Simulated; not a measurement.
# Li4Ir4B4, RPBE: a self-consistent calculation at fixed positions

Program: an electronic-structure code (development build), plane waves with its own PAW datasets. The cell is strained, with displaced atoms. It was generated, and needn't be a real material.

## Input

Lengths are in Å, energies in eV and positions fractional. Keys for the starting density, mixing and convergence are left out.

```yaml
crystal:
  lattice:
    - [-0.007299, 4.671557, 3.090009]
    - [0.031499, -4.663822, 3.078431]
    - [5.344454, -0.026047, -3.063514]
  atoms:
    - { symbol: Li, position: [0.51677, 0.497506, 0.990754] }
    - { symbol: Li, position: [0.011693, 0.522656, 0.489136] }
    - { symbol: Li, position: [0.00815, 0.483039, 0.989931] }
    - { symbol: Li, position: [0.009396, 0.000662, 0.510812] }
    - { symbol: Ir, position: [0.494217, 0.262329, 0.521474] }
    - { symbol: Ir, position: [0.270148, 0.01025, 0.992827] }
    - { symbol: Ir, position: [0.51068, 0.748334, 0.494621] }
    - { symbol: Ir, position: [0.758474, 0.020891, 0.015416] }
    - { symbol: B, position: [0.211714, 0.322448, 0.257966] }
    - { symbol: B, position: [0.566402, 0.94315, 0.255762] }
    - { symbol: B, position: [0.786711, 0.696772, 0.739465] }
    - { symbol: B, position: [0.465223, 0.052952, 0.765722] }
kpoints:
  mp_grid: { grid: [4, 4, 4], shift: [0.0, 0.0, 0.0] }
magnetization:
  spin_polarized: false
scf:
  occupations: { method: fermi_dirac }
  lower_state_search: "off"
hamiltonian:
  pseudopotentials: { kind: paw }
  xc: rpbe
basis:
  ecutwfc: 420
```

## Result

- Free energy: -49250.2468 eV per cell, -4104.1872 eV per atom (its zero depends on the PAW datasets)
- Energy extrapolated to zero smearing: -49250.2265 eV per cell
- Valence electrons: 92
- k-points at the start of the run: 36
- Spin: not polarised

Electrons near each atom are the smooth valence density's integral over a sphere (radii in Å: Li 1.40, Ir 1.40, B 1.15). The spheres may overlap, only waves up to 11 Å⁻¹ are summed, and the values aren't ionic charges.

| Atom | Electrons |
|---|---|
| Li 1 | 2.95 |
| Li 2 | 2.85 |
| Li 3 | 2.91 |
| Li 4 | 2.98 |
| Ir 5 | 16.28 |
| Ir 6 | 16.25 |
| Ir 7 | 16.47 |
| Ir 8 | 16.38 |
| B 9 | 3.12 |
| B 10 | 3.06 |
| B 11 | 3.15 |
| B 12 | 3.37 |

Long-wave Fourier components of the smooth valence density, as its integral over the cell times exp(-iG·r), in electrons:

| h k l | d, Å | Re | Im |
|---|---|---|---|
| 0 0 1 | 5.356 | -0.05 | 1.01 |
| 1 -1 0 | 4.668 | 0.82 | 0.40 |
| 0 1 0 | 4.655 | 23.4 | -2.45 |
| 1 0 0 | 4.647 | -26.3 | 0.71 |
| 1 0 -1 | 4.640 | 21.8 | 1.60 |
| 0 1 -1 | 4.614 | 23.7 | -2.97 |
| 1 -1 -1 | 3.534 | -12.0 | -0.38 |
| 1 -1 1 | 3.505 | 3.82 | 0.35 |
| 1 1 -1 | 3.084 | -0.03 | -0.52 |
| 0 1 1 | 2.948 | 16.7 | -2.97 |
| 1 0 1 | 2.938 | 14.5 | -1.21 |
| 1 0 -2 | 2.932 | -17.1 | -1.51 |
| 0 1 -2 | 2.918 | 16.2 | -0.20 |
| 2 -1 -1 | 2.694 | -13.6 | 1.93 |

This state isn't known to be the ground state.
